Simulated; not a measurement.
# AuLu, PBE: a self-consistent calculation at fixed positions

Program: an electronic-structure code (development build), plane waves with its own PAW datasets. The cell is strained, with displaced atoms. It was generated, and needn't be a real material.

## Input

Lengths are in Å, energies in eV and positions fractional. Keys for the starting density, mixing and convergence are left out.

```yaml
crystal:
  lattice:
    - [3.590065, -0.000782, 0.03387]
    - [-0.000782, 3.562782, -0.016377]
    - [0.03387, -0.016377, 3.563081]
  atoms:
    - { symbol: Au, position: [0.018005, 0.998807, 0.960815] }
    - { symbol: Lu, position: [0.556278, 0.484986, 0.46782] }
kpoints:
  mp_grid: { grid: [5, 5, 5], shift: [0.5, 0.0, 0.5] }
magnetization:
  spin_polarized: false
scf:
  occupations: { method: fermi_dirac }
  lower_state_search: "off"
hamiltonian:
  pseudopotentials: { kind: paw }
  xc: pbe
basis:
  ecutwfc: 420
```

## Result

- Free energy: -27883.4464 eV per cell, -13941.7232 eV per atom (its zero depends on the PAW datasets)
- Energy extrapolated to zero smearing: -27883.4293 eV per cell
- Valence electrons: 44
- k-points at the start of the run: 63
- Spin: not polarised

Electrons near each atom are the smooth valence density's integral over a sphere (radii in Å: Au 1.40, Lu 1.40). The spheres may overlap, only waves up to 11 Å⁻¹ are summed, and the values aren't ionic charges.

| Atom | Electrons |
|---|---|
| Au 1 | 17.89 |
| Lu 2 | 22.80 |

Long-wave Fourier components of the smooth valence density, as its integral over the cell times exp(-iG·r), in electrons:

| h k l | d, Å | Re | Im |
|---|---|---|---|
| 1 0 0 | 3.590 | -4.25 | 5.02 |
| 0 1 0 | 3.563 | -5.25 | -1.68 |
| 0 0 1 | 3.562 | -5.36 | -0.49 |
| 1 0 1 | 2.553 | 25.1 | -1.01 |
| 0 1 -1 | 2.531 | 24.8 | -3.97 |
| 1 -1 0 | 2.529 | 23.5 | -7.81 |
| 1 1 0 | 2.528 | 24.6 | -4.96 |
| 0 1 1 | 2.508 | 24.0 | 6.88 |
| 1 0 -1 | 2.505 | 22.0 | -11.4 |
| 1 -1 1 | 2.082 | -5.37 | 4.12 |
| 1 1 1 | 2.068 | -5.75 | 1.77 |
| 1 1 -1 | 2.055 | -4.78 | 3.27 |
| 1 -1 -1 | 2.043 | -3.54 | 5.22 |
| 2 0 0 | 1.795 | 14.0 | -8.48 |

This state isn't known to be the ground state.
